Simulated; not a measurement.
# SiI2, a composed functional: a self-consistent calculation at fixed positions

Program: an electronic-structure code (development build), plane waves with its own PAW datasets. The cell is a known structure type with other elements put in, at an estimated volume, with no exact symmetry. It was generated, and needn't be a real material.

## Input

Lengths are in Å, energies in eV and positions fractional. Keys for the starting density, mixing and convergence are left out.

```yaml
crystal:
  lattice:
    - [2.10072047, 3.64335989, -0.00383824]
    - [-2.08290059, 3.63307107, -0.0289034]
    - [0.0406029, -0.03062106, 6.7678986]
  atoms:
    - { symbol: Si, position: [0.044052, 0.048113, 0.022594] }
    - { symbol: I, position: [0.378619, 0.35976, 0.271223] }
    - { symbol: I, position: [0.337396, 0.300745, 0.71351] }
kpoints:
  mp_grid: { grid: [5, 5, 3], shift: [0.0, 0.0, 0.5] }
magnetization:
  spin_polarized: false
scf:
  occupations: { method: fermi_dirac }
  lower_state_search: "off"
hamiltonian:
  pseudopotentials: { kind: paw }
  xc: { exchange: { pbe: 0.78, rpbe: 0.22 }, correlation: pbesol }
basis:
  ecutwfc: 420
```

## Result

- Free energy: -15687.9545 eV per cell, -5229.3182 eV per atom (its zero depends on the PAW datasets)
- Energy extrapolated to zero smearing: -15687.9538 eV per cell
- Valence electrons: 38
- k-points at the start of the run: 38
- Spin: not polarised

Electrons near each atom are the smooth valence density's integral over a sphere (radii in Å: Si 1.40, I 1.40). The spheres may overlap, only waves up to 11 Å⁻¹ are summed, and the values aren't ionic charges.

| Atom | Electrons |
|---|---|
| Si 1 | 2.72 |
| I 2 | 15.08 |
| I 3 | 15.08 |

Long-wave Fourier components of the smooth valence density, as its integral over the cell times exp(-iG·r), in electrons:

| h k l | d, Å | Re | Im |
|---|---|---|---|
| 0 0 1 | 6.767 | -2.48 | -0.58 |
| 1 1 0 | 3.638 | -7.14 | 19.8 |
| 1 0 0 | 3.635 | -13.1 | -18.5 |
| 0 1 0 | 3.619 | -9.59 | -20.5 |
| 0 0 2 | 3.384 | -19.5 | -2.40 |
| 1 1 -1 | 3.217 | 0.13 | 2.31 |
| 0 1 -1 | 3.211 | 1.07 | -0.30 |
| 1 0 1 | 3.210 | 4.89 | 4.75 |
| 1 0 -1 | 3.194 | 1.83 | 0.62 |
| 1 1 1 | 3.192 | 5.17 | -9.88 |
| 0 1 1 | 3.172 | 4.35 | 6.27 |
| 0 1 -2 | 2.490 | 9.88 | 13.7 |
| 1 1 -2 | 2.489 | 5.32 | -16.2 |
| 1 0 2 | 2.484 | 8.57 | 12.1 |

This state isn't known to be the ground state.
